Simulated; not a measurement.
# YPd2Si2, PBE: a self-consistent calculation at fixed positions

Program: an electronic-structure code (development build), plane waves with its own PAW datasets. The cell is strained, with displaced atoms. It was generated, and needn't be a real material.

## Input

Lengths are in Å, energies in eV and positions fractional. Keys for the starting density, mixing and convergence are left out.

```yaml
crystal:
  lattice:
    - [-0.054411, 4.006784, -0.040181]
    - [4.18643, -0.054411, 0.017704]
    - [2.04489, 2.024121, -4.776573]
  atoms:
    - { symbol: "Y", position: [0.009719, 0.982473, 0.994834] }
    - { symbol: Pd, position: [0.746944, 0.269105, 0.495806] }
    - { symbol: Pd, position: [0.244651, 0.769531, 0.491693] }
    - { symbol: Si, position: [0.362197, 0.379845, 0.246208] }
    - { symbol: Si, position: [0.638703, 0.614433, 0.735957] }
kpoints:
  mp_grid: { grid: [5, 5, 4], shift: [0.0, 0.0, 0.0] }
magnetization:
  spin_polarized: false
scf:
  occupations: { method: fermi_dirac }
  lower_state_search: "off"
hamiltonian:
  pseudopotentials: { kind: paw }
  xc: pbe
basis:
  ecutwfc: 420
```

## Result

- Free energy: -19070.0335 eV per cell, -3814.0067 eV per atom (its zero depends on the PAW datasets)
- Energy extrapolated to zero smearing: -19069.9957 eV per cell
- Valence electrons: 55
- k-points at the start of the run: 51
- Spin: not polarised

Electrons near each atom are the smooth valence density's integral over a sphere (radii in Å: Y 1.40, Pd 1.40, Si 1.40). The spheres may overlap, only waves up to 11 Å⁻¹ are summed, and the values aren't ionic charges.

| Atom | Electrons |
|---|---|
| Y 1 | 8.90 |
| Pd 2 | 17.82 |
| Pd 3 | 17.81 |
| Si 4 | 3.96 |
| Si 5 | 4.03 |

Long-wave Fourier components of the smooth valence density, as its integral over the cell times exp(-iG·r), in electrons:

| h k l | d, Å | Re | Im |
|---|---|---|---|
| 0 0 1 | 4.764 | -22.2 | -0.93 |
| 0 1 0 | 3.844 | 3.92 | 0.70 |
| 0 1 1 | 3.820 | 4.52 | 0.76 |
| 1 0 1 | 3.719 | 3.34 | -0.37 |
| 1 0 0 | 3.666 | 4.40 | -0.39 |
| 1 -1 0 | 2.933 | -15.6 | -4.32 |
| 1 1 1 | 2.856 | -15.6 | 1.81 |
| 0 1 -1 | 2.540 | 4.74 | 0.35 |
| 1 -1 1 | 2.521 | 23.7 | 3.14 |
| 0 1 2 | 2.520 | 4.49 | 0.87 |
| 1 0 2 | 2.513 | 5.56 | 0.17 |
| 1 -1 -1 | 2.475 | 23.1 | 1.33 |
| 1 0 -1 | 2.465 | 4.88 | -0.43 |
| 1 1 2 | 2.459 | 23.2 | 0.11 |

This state isn't known to be the ground state.
